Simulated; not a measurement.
# Rh3Tl3Pt3, PBE: a self-consistent calculation at fixed positions

Program: an electronic-structure code (development build), plane waves with its own PAW datasets. The cell is a known structure type with other elements put in, then strained and with its atoms displaced. It was generated, and needn't be a real material.

## Input

Lengths are in Å, energies in eV and positions fractional. Keys for the starting density, mixing and convergence are left out.

```yaml
crystal:
  lattice:
    - [3.606806, 6.226607, -0.001619]
    - [-3.640659, 6.246152, 0.023461]
    - [-0.01253, 0.0063, 3.610041]
  atoms:
    - { symbol: Rh, position: [0.994945, 0.001695, 0.495726] }
    - { symbol: Tl, position: [0.234702, 0.753353, 0.010972] }
    - { symbol: Tl, position: [0.74783, 0.009673, 0.993376] }
    - { symbol: Tl, position: [0.99739, 0.224728, 0.994493] }
    - { symbol: Pt, position: [0.586326, 0.408101, 0.533289] }
    - { symbol: Pt, position: [0.406559, 0.014543, 0.501827] }
    - { symbol: Pt, position: [0.992289, 0.60116, 0.508421] }
    - { symbol: Rh, position: [0.317599, 0.35715, 0.030549] }
    - { symbol: Rh, position: [0.666937, 0.656843, 0.995582] }
kpoints:
  mp_grid: { grid: [3, 3, 5], shift: [0.0, 0.5, 0.0] }
magnetization:
  spin_polarized: false
scf:
  occupations: { method: fermi_dirac }
  lower_state_search: "off"
hamiltonian:
  pseudopotentials: { kind: paw }
  xc: pbe
basis:
  ecutwfc: 420
```

## Result

- Free energy: -91105.2133 eV per cell, -10122.8015 eV per atom (its zero depends on the PAW datasets)
- Energy extrapolated to zero smearing: -91105.0742 eV per cell
- Valence electrons: 144
- k-points at the start of the run: 23
- Spin: not polarised

Electrons near each atom are the smooth valence density's integral over a sphere (radii in Å: Rh 1.40, Tl 1.40, Pt 1.40). The spheres may overlap, only waves up to 11 Å⁻¹ are summed, and the values aren't ionic charges.

| Atom | Electrons |
|---|---|
| Rh 1 | 16.92 |
| Tl 2 | 11.58 |
| Tl 3 | 11.55 |
| Tl 4 | 11.62 |
| Pt 5 | 16.82 |
| Pt 6 | 16.74 |
| Pt 7 | 16.80 |
| Rh 8 | 16.14 |
| Rh 9 | 16.05 |

Long-wave Fourier components of the smooth valence density, as its integral over the cell times exp(-iG·r), in electrons:

| h k l | d, Å | Re | Im |
|---|---|---|---|
| 0 1 0 | 6.281 | -0.02 | -0.60 |
| 1 0 0 | 6.252 | 2.25 | 0.20 |
| 1 1 0 | 6.236 | 3.52 | 3.03 |
| 1 -1 0 | 3.624 | 14.7 | -9.15 |
| 1 2 0 | 3.615 | 11.5 | -11.3 |
| 0 0 1 | 3.610 | -1.00 | 1.16 |
| 2 1 0 | 3.598 | 15.5 | 9.82 |
| 0 2 0 | 3.140 | 16.5 | -4.99 |
| 0 1 1 | 3.140 | -8.73 | -0.29 |
| 1 0 -1 | 3.132 | -1.61 | 0.41 |
| 1 1 1 | 3.129 | -2.21 | 0.74 |
| 2 0 0 | 3.126 | 12.0 | -0.36 |
| 1 0 1 | 3.120 | -9.89 | -1.41 |
| 1 1 -1 | 3.120 | -5.78 | -2.88 |

This state isn't known to be the ground state.
